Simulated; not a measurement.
# HoS, a composed functional: a self-consistent calculation at fixed positions

Program: an electronic-structure code (development build), plane waves with its own PAW datasets. The cell is a known structure type with other elements put in, then strained and with its atoms displaced. It was generated, and needn't be a real material.

## Input

Lengths are in Å, energies in eV and positions fractional. Keys for the starting density, mixing and convergence are left out.

```yaml
crystal:
  lattice:
    - [0.010554, 2.790451, 2.790229]
    - [2.673666, -0.041414, 2.842197]
    - [2.669215, 2.837968, -0.036963]
  atoms:
    - { symbol: Ho, position: [0.001811, 0.014338, 0.004696] }
    - { symbol: S, position: [0.488541, 0.476684, 0.496124] }
kpoints:
  mp_grid: { grid: [6, 6, 6], shift: [0.0, 0.0, 0.5] }
magnetization:
  spin_polarized: false
scf:
  occupations: { method: fermi_dirac }
  lower_state_search: "off"
hamiltonian:
  pseudopotentials: { kind: paw }
  xc: { exchange: rpw86, correlation: pbe }
basis:
  ecutwfc: 420
```

## Result

- Free energy: -12303.8762 eV per cell, -6151.9381 eV per atom (its zero depends on the PAW datasets)
- Energy extrapolated to zero smearing: -12303.5509 eV per cell
- Valence electrons: 27
- k-points at the start of the run: 108
- Spin: not polarised

Electrons near each atom are the smooth valence density's integral over a sphere (radii in Å: Ho 1.40, S 1.32). The spheres may overlap, only waves up to 11 Å⁻¹ are summed, and the values aren't ionic charges.

| Atom | Electrons |
|---|---|
| Ho 1 | 19.05 |
| S 2 | 5.55 |

Long-wave Fourier components of the smooth valence density, as its integral over the cell times exp(-iG·r), in electrons:

| h k l | d, Å | Re | Im |
|---|---|---|---|
| 0 1 0 | 3.240 | 11.2 | -1.75 |
| 0 0 1 | 3.233 | 11.2 | -0.50 |
| 1 1 1 | 3.180 | 11.1 | -2.59 |
| 1 0 0 | 3.164 | 11.2 | -0.38 |
| 1 0 1 | 2.834 | 15.5 | -0.30 |
| 1 1 0 | 2.834 | 15.4 | -0.79 |
| 0 1 1 | 2.666 | 14.5 | -1.11 |
| 0 1 -1 | 2.036 | 10.5 | -0.47 |
| 2 1 1 | 1.973 | 9.91 | -1.07 |
| 1 2 1 | 1.947 | 9.53 | -1.72 |
| 1 1 2 | 1.944 | 9.63 | -1.26 |
| 1 -1 0 | 1.940 | 9.71 | 0.65 |
| 1 0 -1 | 1.936 | 9.71 | 0.18 |
| 1 2 0 | 1.716 | 7.28 | -1.55 |

This state isn't known to be the ground state.
